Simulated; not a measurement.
# O6Ba2MoCo, r2SCAN: a self-consistent calculation at fixed positions

Program: an electronic-structure code (development build), plane waves with its own PAW datasets. The cell is strained, with displaced atoms. It was generated, and needn't be a real material.

## Input

Lengths are in Å, energies in eV and positions fractional. Keys for the starting density, mixing and convergence are left out.

```yaml
crystal:
  lattice:
    - [-0.025334, 4.120919, 4.076505]
    - [4.06544, 0.039094, 4.012076]
    - [4.037386, 4.028436, 0.067148]
  atoms:
    - { symbol: O, position: [0.736747, 0.269701, 0.265752] }
    - { symbol: O, position: [0.289263, 0.720166, 0.243403] }
    - { symbol: O, position: [0.263465, 0.72242, 0.755404] }
    - { symbol: O, position: [0.741705, 0.299867, 0.704346] }
    - { symbol: O, position: [0.237035, 0.248428, 0.759029] }
    - { symbol: O, position: [0.735725, 0.775216, 0.24559] }
    - { symbol: Ba, position: [0.260628, 0.248018, 0.257082] }
    - { symbol: Ba, position: [0.74761, 0.7296, 0.764298] }
    - { symbol: Mo, position: [0.508171, 0.502808, 0.501004] }
    - { symbol: Co, position: [0.994735, 0.998508, 0.998101] }
kpoints:
  mp_grid: { grid: [4, 4, 4], shift: [0.0, 0.5, 0.0] }
magnetization:
  spin_polarized: false
scf:
  occupations: { method: fermi_dirac, width: 0.0129 }
  lower_state_search: "off"
hamiltonian:
  pseudopotentials: { kind: paw }
  xc: r2scan
basis:
  ecutwfc: 500
```

## Result

- Free energy: -25446.9865 eV per cell, -2544.6987 eV per atom (its zero depends on the PAW datasets)
- Energy extrapolated to zero smearing: -25446.9846 eV per cell
- Valence electrons: 87
- k-points at the start of the run: 32
- Spin: not polarised

Electrons near each atom are the smooth valence density's integral over a sphere (radii in Å: O 0.95, Ba 1.40, Mo 1.40, Co 1.39). The spheres may overlap, only waves up to 11 Å⁻¹ are summed, and the values aren't ionic charges.

| Atom | Electrons |
|---|---|
| O 1 | 5.74 |
| O 2 | 5.72 |
| O 3 | 5.73 |
| O 4 | 5.82 |
| O 5 | 5.69 |
| O 6 | 5.73 |
| Ba 7 | 7.40 |
| Ba 8 | 7.41 |
| Mo 9 | 13.70 |
| Co 10 | 16.64 |

Long-wave Fourier components of the smooth valence density, as the integral over the cell of the density times exp(-iG·r), in electrons:

| h k l | d, Å | Re | Im |
|---|---|---|---|
| 1 0 0 | 4.739 | 1.20 | 1.11 |
| 1 1 1 | 4.700 | 4.36 | 1.51 |
| 0 1 0 | 4.638 | 0.25 | 0.36 |
| 0 0 1 | 4.596 | 3.42 | -0.01 |
| 0 1 1 | 4.064 | 23.4 | 0.59 |
| 1 0 1 | 4.053 | 23.8 | 0.45 |
| 1 1 0 | 4.009 | 23.1 | -2.05 |
| 2 1 1 | 2.898 | 17.0 | -0.46 |
| 1 -1 0 | 2.889 | 17.7 | 1.34 |
| 1 2 1 | 2.855 | 16.7 | 0.74 |
| 1 0 -1 | 2.853 | 16.5 | -3.53 |
| 1 1 2 | 2.851 | 16.9 | -0.98 |
| 0 1 -1 | 2.805 | 17.1 | 3.82 |
| 2 0 1 | 2.473 | 7.28 | 1.44 |

This state isn't known to be the ground state. Spin polarisation was switched off, and a magnetic state may lie much lower.
